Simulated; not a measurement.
# TlRb2F6Bi, a composed functional: a self-consistent calculation at fixed positions

Program: an electronic-structure code (development build), plane waves with its own PAW datasets. The cell is a known structure type with other elements put in, at an estimated volume. It was generated, and needn't be a real material.

## Input

Lengths are in Å, energies in eV and positions fractional. Keys for the starting density, mixing and convergence are left out.

```yaml
crystal:
  lattice:
    - [0.0, 4.953975, 4.953975]
    - [4.953975, 0.0, 4.953975]
    - [4.953975, 4.953975, 0.0]
  atoms:
    - { symbol: Tl, position: [0.5, 0.5, 0.5] }
    - { symbol: Rb, position: [0.25, 0.25, 0.25] }
    - { symbol: Rb, position: [0.75, 0.75, 0.75] }
    - { symbol: F, position: [0.77, 0.23, 0.23] }
    - { symbol: F, position: [0.23, 0.77, 0.23] }
    - { symbol: F, position: [0.23, 0.77, 0.77] }
    - { symbol: F, position: [0.77, 0.23, 0.77] }
    - { symbol: F, position: [0.23, 0.23, 0.77] }
    - { symbol: F, position: [0.77, 0.77, 0.23] }
    - { symbol: Bi, position: [0.0, 0.0, 0.0] }
kpoints:
  mp_grid: { grid: [2, 2, 2], shift: [0, 0, 0] }
magnetization:
  spin_polarized: false
scf:
  occupations: { method: cold, width: 0.2581 }
hamiltonian:
  pseudopotentials: { kind: paw }
  xc:
    exchange: pbe
    correlation: pbe
    exx: [{ coeff: 0.234, omega: 1.121 }, { coeff: 0.094 }]
basis:
  ecutwfc: 420
```

## Result

The hybrid ran on the mesh above. Its free energy and density were then corrected to a 3×3×3 mesh, by adding the change that a PBE run showed between the two meshes.

- Free energy: -35237.9478 eV per cell, -3523.7948 eV per atom (its zero depends on the PAW datasets)
- Valence electrons: 88
- k-points at the start of the run: 3
- Spin: not polarised

Electrons near each atom are the smooth valence density's integral over a sphere (radii in Å: Tl 1.40, Rb 1.40, F 0.96, Bi 1.40). The spheres may overlap, only waves up to 11 Å⁻¹ are summed, and the values aren't ionic charges.

| Atom | Electrons |
|---|---|
| Tl 1 | 11.13 |
| Rb 2 | 7.42 |
| Rb 3 | 7.42 |
| F 4 | 6.70 |
| F 5 | 6.70 |
| F 6 | 6.70 |
| F 7 | 6.70 |
| F 8 | 6.70 |
| F 9 | 6.70 |
| Bi 10 | 12.56 |

Long-wave Fourier components of the smooth valence density, as its integral over the cell times exp(-iG·r), in electrons:

| h k l | d, Å | Re | Im |
|---|---|---|---|
| 0 0 1 | 5.720 | 6.36 | 0.00 |
| 0 1 0 | 5.720 | 6.36 | 0.00 |
| 1 0 0 | 5.720 | 6.36 | 0.00 |
| 1 1 1 | 5.720 | 6.36 | 0.00 |
| 0 1 1 | 4.954 | 21.9 | 0.00 |
| 1 0 1 | 4.954 | 21.9 | 0.00 |
| 1 1 0 | 4.954 | 21.9 | 0.00 |
| 0 1 -1 | 3.503 | 15.7 | 0.00 |
| 1 0 -1 | 3.503 | 15.7 | 0.00 |
| 1 1 2 | 3.503 | 15.7 | 0.00 |
| 1 2 1 | 3.503 | 15.7 | 0.00 |
| 1 -1 0 | 3.503 | 15.7 | 0.00 |
| 2 1 1 | 3.503 | 15.7 | 0.00 |
| 1 2 2 | 2.987 | -0.43 | 0.00 |

This state isn't known to be the ground state.
